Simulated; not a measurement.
# Sr2MoFeO6, r2SCAN +U: a self-consistent calculation at fixed positions

Program: an electronic-structure code (development build), plane waves with its own PAW datasets. The cell is strained, with displaced atoms. It was generated, and needn't be a real material.

## Input

Lengths are in Å, energies in eV and positions fractional. Keys for the starting density, mixing and convergence are left out.

```yaml
crystal:
  lattice:
    - [0.050311, 5.697623, -0.054882]
    - [5.857645, 0.050311, -0.000547]
    - [2.954366, 2.912904, -3.969882]
  atoms:
    - { symbol: Sr, position: [0.755565, 0.255955, 0.504354] }
    - { symbol: Sr, position: [0.245004, 0.755442, 0.487379] }
    - { symbol: Mo, position: [0.497053, 0.50135, 0.989595], spin: 2.0 }
    - { symbol: Fe, position: [0.029813, 0.995771, 0.982361], spin: -4.0 }
    - { symbol: O, position: [0.245959, 0.24756, 0.513517] }
    - { symbol: O, position: [0.766284, 0.784167, 0.463389] }
    - { symbol: O, position: [0.241737, 0.251287, 0.018179] }
    - { symbol: O, position: [0.239741, 0.749393, 0.012451] }
    - { symbol: O, position: [0.746151, 0.757403, 0.00175] }
    - { symbol: O, position: [0.765282, 0.252532, 0.994527] }
kpoints:
  mp_grid: { grid: [4, 4, 5], shift: [0.0, 0.0, 0.5] }
magnetization:
  spin_polarized: true
scf:
  occupations: { method: gaussian, width: 0.0172 }
hamiltonian:
  pseudopotentials: { kind: paw }
  xc: r2scan
  hubbard:
    projectors: all-electron-ortho-atomic
    sites:
      - { species: Fe, l: d, u_eff: 1.87 }
      - { species: Mo, l: d, u_eff: 0.8 }
      - { species: O, l: p, u_eff: 0.0 }
    v: [{ species: [Fe, O], l: [d, p], v: 1.06, r_cut: 2.225 }]
basis:
  ecutwfc: 500
```

## Result

- Free energy: -19982.8740 eV per cell, -1998.2874 eV per atom (its zero depends on the PAW datasets)
- Energy extrapolated to zero smearing: -19982.8738 eV per cell
- Valence electrons: 86
- k-points at the start of the run: 42
- Spin: collinear
- Total spin moment of the cell: about -4.0 μB

Electrons near each atom are the smooth valence density's integral over a sphere (radii in Å: Sr 1.40, Mo 1.40, Fe 1.40, O 0.95). The spheres may overlap, only waves up to 11 Å⁻¹ are summed, and the values aren't ionic charges. The spin moments are the program's own, from other spheres that don't overlap.

| Atom | Electrons | Spin moment, μB |
|---|---|---|
| Sr 1 | 7.98 | 0.00 |
| Sr 2 | 7.98 | 0.00 |
| Mo 3 | 12.77 | 0.48 |
| Fe 4 | 16.25 | -3.71 |
| O 5 | 5.74 | -0.14 |
| O 6 | 5.71 | -0.11 |
| O 7 | 5.71 | -0.08 |
| O 8 | 5.75 | -0.14 |
| O 9 | 5.67 | -0.13 |
| O 10 | 5.66 | -0.08 |

Long-wave Fourier components of the smooth valence density, as the integral over the cell of the density times exp(-iG·r), in electrons:

| h k l | d, Å | Re | Im |
|---|---|---|---|
| 0 1 0 | 4.702 | 4.34 | 0.34 |
| 0 1 1 | 4.701 | 4.28 | 1.26 |
| 1 0 1 | 4.660 | 2.71 | -1.79 |
| 1 0 0 | 4.575 | 5.00 | -2.61 |
| 1 1 1 | 4.120 | 20.5 | -0.37 |
| 1 -1 0 | 4.048 | 20.1 | -1.46 |
| 0 0 1 | 3.942 | 20.3 | 0.08 |
| 0 2 1 | 2.929 | 18.2 | 2.01 |
| 1 1 2 | 2.868 | 18.0 | 2.19 |
| 2 0 1 | 2.848 | 17.4 | -1.61 |
| 1 -1 1 | 2.844 | 17.9 | -0.79 |
| 1 1 0 | 2.828 | 17.7 | -1.08 |
| 1 -1 -1 | 2.805 | 17.0 | -2.57 |
| 1 2 2 | 2.496 | 3.56 | 0.01 |

This state isn't known to be the ground state.
